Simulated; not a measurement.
# Mg2S6P2, r2SCAN: a self-consistent calculation at fixed positions

Program: an electronic-structure code (development build), plane waves with its own PAW datasets. The cell is a known structure type with other elements put in, at an estimated volume. It was generated, and needn't be a real material.

## Input

Lengths are in Å, energies in eV and positions fractional. Keys for the starting density, mixing and convergence are left out.

```yaml
crystal:
  lattice:
    - [6.163417, 0.0, 0.0]
    - [-3.081708, 5.337679, 0.0]
    - [0.0, -3.558449, 6.47845]
  atoms:
    - { symbol: Mg, position: [0.16788, 0.33576, 0.50364] }
    - { symbol: Mg, position: [0.83212, 0.66424, 0.49636] }
    - { symbol: S, position: [0.41104, 0.15724, 0.24522] }
    - { symbol: S, position: [0.08798, 0.49902, 0.24522] }
    - { symbol: S, position: [0.7462, 0.83418, 0.24522] }
    - { symbol: S, position: [0.58896, 0.84276, 0.75478] }
    - { symbol: S, position: [0.91202, 0.50098, 0.75478] }
    - { symbol: S, position: [0.2538, 0.16582, 0.75478] }
    - { symbol: P, position: [0.44516, 0.89032, 0.33548] }
    - { symbol: P, position: [0.55484, 0.10968, 0.66452] }
kpoints:
  mp_grid: { grid: [4, 4, 3], shift: [0.0, 0.5, 0.5] }
magnetization:
  spin_polarized: false
scf:
  occupations: { method: fermi_dirac, width: 0.0217 }
  lower_state_search: "off"
hamiltonian:
  pseudopotentials: { kind: paw }
  xc: r2scan
basis:
  ecutwfc: 500
```

## Result

- Free energy: -10814.7091 eV per cell, -1081.4709 eV per atom (its zero depends on the PAW datasets)
- Energy extrapolated to zero smearing: -10814.7091 eV per cell
- Valence electrons: 66
- k-points at the start of the run: 24
- Spin: not polarised

Electrons near each atom are the smooth valence density's integral over a sphere (radii in Å: Mg 1.40, S 1.32, P 1.39). The spheres may overlap, only waves up to 11 Å⁻¹ are summed, and the values aren't ionic charges.

| Atom | Electrons |
|---|---|
| Mg 1 | 8.90 |
| Mg 2 | 8.90 |
| S 3 | 5.39 |
| S 4 | 5.39 |
| S 5 | 5.39 |
| S 6 | 5.39 |
| S 7 | 5.39 |
| S 8 | 5.39 |
| P 9 | 5.25 |
| P 10 | 5.25 |

Long-wave Fourier components of the smooth valence density, as the integral over the cell of the density times exp(-iG·r), in electrons:

| h k l | d, Å | Re | Im |
|---|---|---|---|
| 0 0 1 | 6.479 | -20.9 | 0.00 |
| 1 0 0 | 5.147 | 1.90 | 0.00 |
| 1 -1 0 | 5.147 | 1.90 | 0.00 |
| 0 1 -1 | 5.147 | 1.90 | 0.00 |
| 0 1 0 | 4.678 | -3.22 | 0.00 |
| 1 0 -1 | 4.678 | -3.22 | 0.00 |
| 1 -1 1 | 4.678 | -3.22 | 0.00 |
| 0 1 -2 | 3.593 | -6.60 | 0.00 |
| 1 0 1 | 3.593 | -6.60 | 0.00 |
| 1 -1 -1 | 3.593 | -6.60 | 0.00 |
| 0 0 2 | 3.239 | -4.61 | 0.00 |
| 1 0 -2 | 3.142 | 8.25 | 0.00 |
| 1 -1 2 | 3.142 | 8.25 | 0.00 |
| 0 1 1 | 3.142 | 8.25 | 0.00 |

This state isn't known to be the ground state.
